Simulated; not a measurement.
# O4CaLi2Si, a composed functional: a self-consistent calculation at fixed positions

Program: an electronic-structure code (development build), plane waves with its own PAW datasets. The cell is a crystal's, with a point defect. It was generated, and needn't be a real material.

## Input

Lengths are in Å, energies in eV and positions fractional. Keys for the starting density, mixing and convergence are left out.

```yaml
crystal:
  lattice:
    - [-2.526711, 2.441788, 3.150853]
    - [2.607215, -2.402853, 3.183259]
    - [2.517299, 2.393442, -3.120503]
  atoms:
    - { symbol: O, position: [0.344013, 0.338797, 0.388585] }
    - { symbol: O, position: [0.646569, 0.039035, 0.98533] }
    - { symbol: O, position: [0.938362, 0.943639, 0.585404] }
    - { symbol: O, position: [0.048174, 0.641326, 0.993255] }
    - { symbol: Ca, position: [0.487957, 0.494484, 0.994459] }
    - { symbol: Li, position: [0.985787, 0.006992, 0.00066] }
    - { symbol: Si, position: [0.751664, 0.248243, 0.492618] }
    - { symbol: Li, position: [0.248908, 0.758962, 0.512566] }
kpoints:
  mp_grid: { grid: [5, 5, 5], shift: [0.0, 0.5, 0.0] }
magnetization:
  spin_polarized: false
scf:
  occupations: { method: fermi_dirac }
  lower_state_search: "off"
hamiltonian:
  pseudopotentials: { kind: paw }
  xc: { exchange: { rpw86: 0.83, rpbe: 0.17 }, correlation: lda }
basis:
  ecutwfc: 420
```

## Result

- Free energy: -5260.7658 eV per cell, -657.5957 eV per atom (its zero depends on the PAW datasets)
- Energy extrapolated to zero smearing: -5260.7658 eV per cell
- Valence electrons: 44
- k-points at the start of the run: 63
- Spin: not polarised

Electrons near each atom are the smooth valence density's integral over a sphere (radii in Å: O 0.95, Ca 1.40, Li 1.40, Si 1.40). The spheres may overlap, only waves up to 11 Å⁻¹ are summed, and the values aren't ionic charges.

| Atom | Electrons |
|---|---|
| O 1 | 5.75 |
| O 2 | 5.77 |
| O 3 | 5.76 |
| O 4 | 5.73 |
| Ca 5 | 8.73 |
| Li 6 | 6.50 |
| Si 7 | 4.05 |
| Li 8 | 4.05 |

Long-wave Fourier components of the smooth valence density, as the integral over the cell of the density times exp(-iG·r), in electrons:

| h k l | d, Å | Re | Im |
|---|---|---|---|
| 0 1 0 | 4.032 | -0.61 | 0.30 |
| 1 0 -1 | 3.935 | -0.90 | 0.38 |
| 1 0 0 | 3.866 | -0.84 | -0.63 |
| 0 1 -1 | 3.820 | -1.01 | -0.66 |
| 1 -1 0 | 3.523 | 7.17 | 0.81 |
| 0 0 1 | 3.509 | 7.13 | 0.34 |
| 1 1 -1 | 3.166 | -0.89 | 0.43 |
| 1 -1 -1 | 2.562 | -4.09 | 1.76 |
| 1 -1 1 | 2.417 | -4.42 | -0.12 |
| 1 1 0 | 2.382 | 6.68 | 13.6 |
| 0 2 -1 | 2.365 | 8.40 | -13.1 |
| 2 0 -1 | 2.346 | 7.68 | -12.0 |
| 1 1 -2 | 2.321 | 8.42 | 13.2 |
| 0 1 1 | 2.147 | -5.34 | 4.17 |

This state isn't known to be the ground state.
